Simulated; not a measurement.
# Fe3GaN, a composed functional: a self-consistent calculation at fixed positions

Program: an electronic-structure code (development build), plane waves with its own PAW datasets. The cell is a known structure type with other elements put in, at an estimated volume. It was generated, and needn't be a real material.

## Input

Lengths are in Å, energies in eV and positions fractional. Keys for the starting density, mixing and convergence are left out.

```yaml
crystal:
  lattice:
    - [3.85692792, 0.0, 0.0]
    - [0.0, 3.85692792, 0.0]
    - [0.0, 0.0, 3.85692792]
  atoms:
    - { symbol: Fe, position: [0.5, 0.5, 0.0] }
    - { symbol: Fe, position: [0.0, 0.5, 0.5] }
    - { symbol: Fe, position: [0.5, 0.0, 0.5] }
    - { symbol: Ga, position: [0.0, 0.0, 0.0] }
    - { symbol: "N", position: [0.5, 0.5, 0.5] }
kpoints:
  mp_grid: { grid: [5, 5, 5], shift: [0.0, 0.0, 0.0] }
magnetization:
  spin_polarized: false
scf:
  occupations: { method: fermi_dirac, width: 0.0706 }
  lower_state_search: "off"
hamiltonian:
  pseudopotentials: { kind: paw }
  xc:
    exchange: { pbe: { weight: 1.0, kappa: 1.082, mu: 0.1266 } }
    correlation: pbe
basis:
  ecutwfc: 420
```

## Result

- Free energy: -17457.8971 eV per cell, -3491.5794 eV per atom (its zero depends on the PAW datasets)
- Energy extrapolated to zero smearing: -17457.8388 eV per cell
- Valence electrons: 66
- k-points at the start of the run: 10
- Spin: not polarised

Electrons near each atom are the smooth valence density's integral over a sphere (radii in Å: Fe 1.40, Ga 1.40, N 1.02). The spheres may overlap, only waves up to 11 Å⁻¹ are summed, and the values aren't ionic charges.

| Atom | Electrons |
|---|---|
| Fe 1 | 16.20 |
| Fe 2 | 16.20 |
| Fe 3 | 16.20 |
| Ga 4 | 12.12 |
| N 5 | 5.13 |

Long-wave Fourier components of the smooth valence density, as its integral over the cell times exp(-iG·r), in electrons:

| h k l | d, Å | Re | Im |
|---|---|---|---|
| 0 0 1 | 3.857 | -6.48 | 0.00 |
| 0 1 0 | 3.857 | -6.48 | 0.00 |
| 1 0 0 | 3.857 | -6.48 | 0.00 |
| 0 1 1 | 2.727 | 0.74 | 0.00 |
| 0 1 -1 | 2.727 | 0.74 | 0.00 |
| 1 0 1 | 2.727 | 0.74 | 0.00 |
| 1 0 -1 | 2.727 | 0.74 | 0.00 |
| 1 1 0 | 2.727 | 0.74 | 0.00 |
| 1 -1 0 | 2.727 | 0.74 | 0.00 |
| 1 1 1 | 2.227 | 32.8 | 0.00 |
| 1 1 -1 | 2.227 | 32.8 | 0.00 |
| 1 -1 1 | 2.227 | 32.8 | 0.00 |
| 1 -1 -1 | 2.227 | 32.8 | 0.00 |
| 0 0 2 | 1.929 | 32.8 | 0.00 |

This state isn't known to be the ground state.
